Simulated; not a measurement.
# Ba2Tb2F12, r2SCAN: a self-consistent calculation at fixed positions

Program: an electronic-structure code (development build), plane waves with its own PAW datasets. The cell is strained, with displaced atoms. It was generated, and needn't be a real material.

## Input

Lengths are in Å, energies in eV and positions fractional. Keys for the starting density, mixing and convergence are left out.

```yaml
crystal:
  lattice:
    - [4.178075, 5.607511, -0.069351]
    - [3.768803, -5.331617, 0.206332]
    - [-0.097488, 0.13226, -5.394097]
  atoms:
    - { symbol: Ba, position: [0.258874, 0.735152, 0.548399] }
    - { symbol: Ba, position: [0.735978, 0.251799, 0.46152] }
    - { symbol: Tb, position: [0.238061, 0.248015, 0.990218] }
    - { symbol: Tb, position: [0.735545, 0.739298, 0.995593] }
    - { symbol: F, position: [0.42049, 0.553776, 0.836806] }
    - { symbol: F, position: [0.067062, 0.934086, 0.838781] }
    - { symbol: F, position: [0.563612, 0.409921, 0.158412] }
    - { symbol: F, position: [0.930082, 0.069489, 0.161617] }
    - { symbol: F, position: [0.699223, 0.939819, 0.732622] }
    - { symbol: F, position: [0.821872, 0.562164, 0.753236] }
    - { symbol: F, position: [0.934623, 0.685344, 0.247656] }
    - { symbol: F, position: [0.579067, 0.834697, 0.257832] }
    - { symbol: F, position: [0.326587, 0.071641, 0.258885] }
    - { symbol: F, position: [0.177423, 0.436594, 0.248285] }
    - { symbol: F, position: [0.050992, 0.320655, 0.737488] }
    - { symbol: F, position: [0.441428, 0.175215, 0.751632] }
kpoints:
  mp_grid: { grid: [3, 3, 4], shift: [0.0, 0.0, 0.0] }
magnetization:
  spin_polarized: false
scf:
  occupations: { method: fermi_dirac }
  lower_state_search: standard
hamiltonian:
  pseudopotentials: { kind: paw }
  xc: r2scan
basis:
  ecutwfc: 500
```

## Result

- Free energy: -41570.9982 eV per cell, -2598.1874 eV per atom (its zero depends on the PAW datasets)
- Energy extrapolated to zero smearing: -41570.7835 eV per cell
- Valence electrons: 142
- k-points at the start of the run: 19
- Spin: not polarised

Electrons near each atom are the smooth valence density's integral over a sphere (radii in Å: Ba 1.40, Tb 1.40, F 0.96). The spheres may overlap, only waves up to 11 Å⁻¹ are summed, and the values aren't ionic charges.

| Atom | Electrons |
|---|---|
| Ba 1 | 7.37 |
| Ba 2 | 7.41 |
| Tb 3 | 17.27 |
| Tb 4 | 17.36 |
| F 5 | 6.78 |
| F 6 | 6.76 |
| F 7 | 6.74 |
| F 8 | 6.74 |
| F 9 | 6.75 |
| F 10 | 6.82 |
| F 11 | 6.72 |
| F 12 | 6.78 |
| F 13 | 6.71 |
| F 14 | 6.82 |
| F 15 | 6.74 |
| F 16 | 6.77 |

Long-wave Fourier components of the smooth valence density, as its integral over the cell times exp(-iG·r), in electrons:

| h k l | d, Å | Re | Im |
|---|---|---|---|
| 1 0 0 | 6.649 | -0.16 | 1.29 |
| 0 1 0 | 6.200 | -0.53 | -2.23 |
| 1 -1 0 | 5.454 | 32.2 | 1.24 |
| 0 0 1 | 5.386 | 30.4 | 1.81 |
| 0 1 -1 | 4.191 | -2.35 | 0.55 |
| 1 0 -1 | 4.186 | 1.32 | -1.48 |
| 1 0 1 | 4.184 | 0.32 | 0.42 |
| 1 1 0 | 3.963 | -29.0 | 0.98 |
| 0 1 1 | 3.952 | -0.03 | -1.64 |
| 1 -1 1 | 3.935 | 44.4 | 0.29 |
| 1 -1 -1 | 3.737 | 44.4 | -1.66 |
| 2 -1 0 | 3.401 | 1.45 | 2.33 |
| 2 0 0 | 3.324 | -16.7 | -2.37 |
| 1 1 -1 | 3.252 | -19.8 | -3.26 |

This state isn't known to be the ground state.
